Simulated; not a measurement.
# Cr4V2C4, PBE: a self-consistent calculation at fixed positions

Program: an electronic-structure code (development build), plane waves with its own PAW datasets. The cell is strained, with displaced atoms. It was generated, and needn't be a real material.

## Input

Lengths are in Å, energies in eV and positions fractional. Keys for the starting density, mixing and convergence are left out.

```yaml
crystal:
  lattice:
    - [2.789508, 0.007841, -0.000478]
    - [1.382, -4.541403, 0.005643]
    - [0.001172, 0.008869, -6.878986]
  atoms:
    - { symbol: Cr, position: [0.183631, 0.692142, 0.924148] }
    - { symbol: Cr, position: [0.845743, 0.271025, 0.44405] }
    - { symbol: Cr, position: [0.855994, 0.272145, 0.072968] }
    - { symbol: Cr, position: [0.168688, 0.710119, 0.560745] }
    - { symbol: V, position: [0.409349, 0.202732, 0.746902] }
    - { symbol: V, position: [0.592766, 0.824626, 0.279225] }
    - { symbol: C, position: [0.763912, 0.48725, 0.769533] }
    - { symbol: C, position: [0.242728, 0.508286, 0.247306] }
    - { symbol: C, position: [0.487882, 0.998109, 0.994747] }
    - { symbol: C, position: [0.435541, 0.002657, 0.49984] }
kpoints:
  mp_grid: { grid: [7, 4, 3], shift: [0.5, 0.0, 0.0] }
magnetization:
  spin_polarized: false
scf:
  occupations: { method: fermi_dirac }
  lower_state_search: "off"
hamiltonian:
  pseudopotentials: { kind: paw }
  xc: pbe
basis:
  ecutwfc: 420
```

## Result

- Free energy: -20339.6029 eV per cell, -2033.9603 eV per atom (its zero depends on the PAW datasets)
- Energy extrapolated to zero smearing: -20339.5030 eV per cell
- Valence electrons: 98
- k-points at the start of the run: 43
- Spin: not polarised

Electrons near each atom are the smooth valence density's integral over a sphere (radii in Å: Cr 1.40, V 1.40, C 1.06). The spheres may overlap, only waves up to 11 Å⁻¹ are summed, and the values aren't ionic charges.

| Atom | Electrons |
|---|---|
| Cr 1 | 14.52 |
| Cr 2 | 14.64 |
| Cr 3 | 14.45 |
| Cr 4 | 14.55 |
| V 5 | 13.76 |
| V 6 | 13.68 |
| C 7 | 4.20 |
| C 8 | 3.95 |
| C 9 | 4.21 |
| C 10 | 4.70 |

Long-wave Fourier components of the smooth valence density, as its integral over the cell times exp(-iG·r), in electrons:

| h k l | d, Å | Re | Im |
|---|---|---|---|
| 0 0 1 | 6.879 | -2.95 | 0.86 |
| 0 1 0 | 4.545 | -2.20 | -1.68 |
| 0 1 -1 | 3.797 | -3.56 | 1.35 |
| 0 1 1 | 3.788 | -0.90 | -4.64 |
| 0 0 2 | 3.439 | 9.68 | 3.51 |
| 0 1 -2 | 2.746 | 2.78 | -0.07 |
| 0 1 2 | 2.739 | -7.00 | 0.04 |
| 1 0 0 | 2.671 | 1.35 | -2.47 |
| 1 1 0 | 2.663 | 8.39 | 0.13 |
| 1 0 1 | 2.491 | 15.9 | -1.38 |
| 1 0 -1 | 2.489 | -14.8 | 0.57 |
| 1 1 -1 | 2.483 | 13.8 | -0.16 |
| 1 1 1 | 2.483 | -13.5 | 1.52 |
| 0 0 3 | 2.293 | -1.27 | -0.38 |

This state isn't known to be the ground state.
